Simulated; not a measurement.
# B8P4Fe20, PBE: a self-consistent calculation at fixed positions

Program: an electronic-structure code (development build), plane waves with its own PAW datasets. The cell is strained, with displaced atoms. It was generated, and needn't be a real material.

## Input

Lengths are in Å, energies in eV and positions fractional. Keys for the starting density, mixing and convergence are left out.

```yaml
crystal:
  lattice:
    - [-2.777168, 8.344543, 5.172291]
    - [5.566779, -0.06438, 0.109079]
    - [2.648408, 2.609684, -4.967097]
  atoms:
    - { symbol: B, position: [0.435034, 0.365924, 0.442972] }
    - { symbol: B, position: [0.915917, 0.355154, 0.962277] }
    - { symbol: B, position: [0.192631, 0.105926, 0.213738] }
    - { symbol: B, position: [0.700723, 0.136537, 0.715901] }
    - { symbol: B, position: [0.065245, 0.636282, 0.069036] }
    - { symbol: B, position: [0.571063, 0.651171, 0.534214] }
    - { symbol: B, position: [0.315003, 0.872876, 0.329738] }
    - { symbol: B, position: [0.812821, 0.897664, 0.788752] }
    - { symbol: P, position: [0.135067, 0.289286, 0.607712] }
    - { symbol: P, position: [0.610946, 0.225086, 0.130671] }
    - { symbol: P, position: [0.400588, 0.791374, 0.845396] }
    - { symbol: P, position: [0.877691, 0.756889, 0.387578] }
    - { symbol: Fe, position: [0.012254, 0.014166, 0.004245] }
    - { symbol: Fe, position: [0.519596, 0.026094, 0.510983] }
    - { symbol: Fe, position: [0.242045, 0.491864, 0.262999] }
    - { symbol: Fe, position: [0.754169, 0.48964, 0.738302] }
    - { symbol: Fe, position: [0.413709, 0.287318, 0.124145] }
    - { symbol: Fe, position: [0.909593, 0.311564, 0.63464] }
    - { symbol: Fe, position: [0.163128, 0.473195, 0.878431] }
    - { symbol: Fe, position: [0.661057, 0.469434, 0.396321] }
    - { symbol: Fe, position: [0.194406, 0.942051, 0.9532] }
    - { symbol: Fe, position: [0.738775, 0.996472, 0.452823] }
    - { symbol: Fe, position: [0.471324, 0.764978, 0.224399] }
    - { symbol: Fe, position: [0.985385, 0.803268, 0.729515] }
    - { symbol: Fe, position: [0.334467, 0.530361, 0.626958] }
    - { symbol: Fe, position: [0.856569, 0.483515, 0.152986] }
    - { symbol: Fe, position: [0.100716, 0.741745, 0.353224] }
    - { symbol: Fe, position: [0.588766, 0.651662, 0.889547] }
    - { symbol: Fe, position: [0.016295, 0.208234, 0.285053] }
    - { symbol: Fe, position: [0.501163, 0.218385, 0.763031] }
    - { symbol: Fe, position: [0.261204, 0.050526, 0.518935] }
    - { symbol: Fe, position: [0.768687, 0.02852, 0.036489] }
kpoints:
  mp_grid: { grid: [2, 4, 3], shift: [0.0, 0.0, 0.5] }
magnetization:
  spin_polarized: false
scf:
  occupations: { method: fermi_dirac, width: 0.0566 }
  lower_state_search: "off"
hamiltonian:
  pseudopotentials: { kind: paw }
  xc: pbe
basis:
  ecutwfc: 420
```

## Result

- Free energy: -93883.2090 eV per cell, -2933.8503 eV per atom (its zero depends on the PAW datasets)
- Energy extrapolated to zero smearing: -93882.9417 eV per cell
- Valence electrons: 364
- k-points at the start of the run: 14
- Spin: not polarised

Electrons near each atom are the smooth valence density's integral over a sphere (radii in Å: B 1.15, P 1.39, Fe 1.40). The spheres may overlap, only waves up to 11 Å⁻¹ are summed, and the values aren't ionic charges.

| Atom | Electrons |
|---|---|
| B 1 | 3.37 |
| B 2 | 3.45 |
| B 3 | 3.60 |
| B 4 | 3.44 |
| B 5 | 3.56 |
| B 6 | 3.21 |
| B 7 | 3.22 |
| B 8 | 3.15 |
| P 9 | 5.52 |
| P 10 | 5.36 |
| P 11 | 5.30 |
| P 12 | 5.22 |
| Fe 13 | 16.79 |
| Fe 14 | 16.69 |
| Fe 15 | 16.67 |
| Fe 16 | 16.76 |
| Fe 17 | 16.26 |
| Fe 18 | 16.33 |
| Fe 19 | 16.11 |
| Fe 20 | 16.45 |
| Fe 21 | 16.67 |
| Fe 22 | 16.44 |
| Fe 23 | 16.42 |
| Fe 24 | 16.32 |
| Fe 25 | 16.51 |
| Fe 26 | 16.29 |
| Fe 27 | 16.70 |
| Fe 28 | 16.21 |
| Fe 29 | 16.48 |
| Fe 30 | 16.58 |
| Fe 31 | 16.67 |
| Fe 32 | 16.55 |

Long-wave Fourier components of the smooth valence density, as its integral over the cell times exp(-iG·r), in electrons:

| h k l | d, Å | Re | Im |
|---|---|---|---|
| 1 0 0 | 9.790 | 6.10 | -2.75 |
| 0 0 1 | 5.653 | -5.51 | -2.77 |
| 1 0 -1 | 5.067 | 30.7 | 0.17 |
| 0 1 0 | 4.962 | -4.65 | -11.9 |
| 2 0 0 | 4.895 | 2.50 | -7.00 |
| 1 -1 0 | 4.884 | 0.52 | -3.62 |
| 1 -1 -1 | 4.795 | 1.07 | -0.60 |
| 1 0 1 | 4.740 | 5.77 | -5.98 |
| 0 1 1 | 4.715 | 0.44 | 1.30 |
| 1 1 0 | 4.076 | 17.1 | 1.59 |
| 2 -1 -1 | 3.988 | -6.56 | -5.05 |
| 2 -1 0 | 3.950 | -1.16 | -8.49 |
| 1 1 1 | 3.854 | 7.31 | -1.81 |
| 2 0 -1 | 3.850 | 11.5 | -4.70 |

This state isn't known to be the ground state.
